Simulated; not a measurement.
# Nd2B4C4, PBE +U: a self-consistent calculation at fixed positions

Program: an electronic-structure code (development build), plane waves with its own PAW datasets. The cell is a known structure type with other elements put in, then strained and with its atoms displaced. It was generated, and needn't be a real material.

## Input

Lengths are in Å, energies in eV and positions fractional. Keys for the starting density, mixing and convergence are left out.

```yaml
crystal:
  lattice:
    - [5.391291, 0.11342, 0.052849]
    - [0.11342, 5.56621, -0.080811]
    - [0.034987, -0.053499, 3.671967]
  symmetry: { detect: false, time_reversal: true }
  atoms:
    - { symbol: Nd, position: [0.998444, 0.001355, 0.992452], spin: 3.0 }
    - { symbol: Nd, position: [0.497695, 0.497483, 0.999956], spin: 3.0 }
    - { symbol: B, position: [0.371934, 0.868412, 0.495741] }
    - { symbol: B, position: [0.141338, 0.370739, 0.500008] }
    - { symbol: B, position: [0.639078, 0.138289, 0.491405] }
    - { symbol: B, position: [0.860276, 0.638058, 0.499673] }
    - { symbol: C, position: [0.157481, 0.658645, 0.496328] }
    - { symbol: C, position: [0.338029, 0.163622, 0.50676] }
    - { symbol: C, position: [0.842837, 0.336672, 0.503514] }
    - { symbol: C, position: [0.658778, 0.838066, 0.503338] }
kpoints:
  mp_grid: { grid: [4, 3, 5], shift: [0.0, 0.0, 0.0] }
magnetization:
  spin_polarized: true
scf:
  occupations: { method: fermi_dirac }
  lower_state_search: standard
hamiltonian:
  pseudopotentials: { kind: paw }
  xc: pbe
  hubbard:
    projectors: all-electron-ortho-atomic
    sites: [{ species: Nd, l: f, u_eff: 4.99 }]
basis:
  ecutwfc: 420
```

## Result

- Free energy: -16291.7972 eV per cell, -1629.1797 eV per atom (its zero depends on the PAW datasets)
- Energy extrapolated to zero smearing: -16291.7729 eV per cell
- Valence electrons: 56
- k-points at the start of the run: 31
- Spin: collinear
- Total spin moment of the cell: about 0.0 μB

Electrons near each atom are the smooth valence density's integral over a sphere (radii in Å: Nd 1.40, B 1.15, C 1.06). The spheres may overlap, only waves up to 11 Å⁻¹ are summed, and the values aren't ionic charges. The spin moments are the program's own, from other spheres that don't overlap.

| Atom | Electrons | Spin moment, μB |
|---|---|---|
| Nd 1 | 11.57 | 2.98 |
| Nd 2 | 11.58 | -2.98 |
| B 3 | 3.59 | 0.00 |
| B 4 | 3.73 | 0.00 |
| B 5 | 3.58 | 0.00 |
| B 6 | 3.67 | 0.00 |
| C 7 | 4.17 | 0.00 |
| C 8 | 4.24 | 0.00 |
| C 9 | 4.17 | 0.00 |
| C 10 | 4.29 | 0.00 |

Long-wave Fourier components of the smooth valence density, as its integral over the cell times exp(-iG·r), in electrons:

| h k l | d, Å | Re | Im |
|---|---|---|---|
| 0 1 0 | 5.561 | -0.09 | -0.32 |
| 1 0 0 | 5.387 | -0.05 | 0.00 |
| 1 1 0 | 3.953 | 10.5 | 0.39 |
| 1 -1 0 | 3.791 | 10.4 | 0.34 |
| 0 0 1 | 3.670 | -2.19 | 0.43 |
| 0 1 -1 | 3.106 | -0.05 | -0.46 |
| 1 0 1 | 3.062 | -0.02 | 0.24 |
| 0 1 1 | 3.022 | 0.17 | 0.21 |
| 1 0 -1 | 3.005 | 0.01 | -0.36 |
| 0 2 0 | 2.780 | 6.98 | 0.08 |
| 1 1 -1 | 2.698 | 15.7 | -0.01 |
| 2 0 0 | 2.693 | 6.80 | 0.24 |
| 1 -1 1 | 2.683 | 15.4 | 0.36 |
| 1 1 1 | 2.681 | 15.8 | 0.23 |

This state isn't known to be the ground state. An open f shell has many self-consistent states, and a run often ends in a higher one.
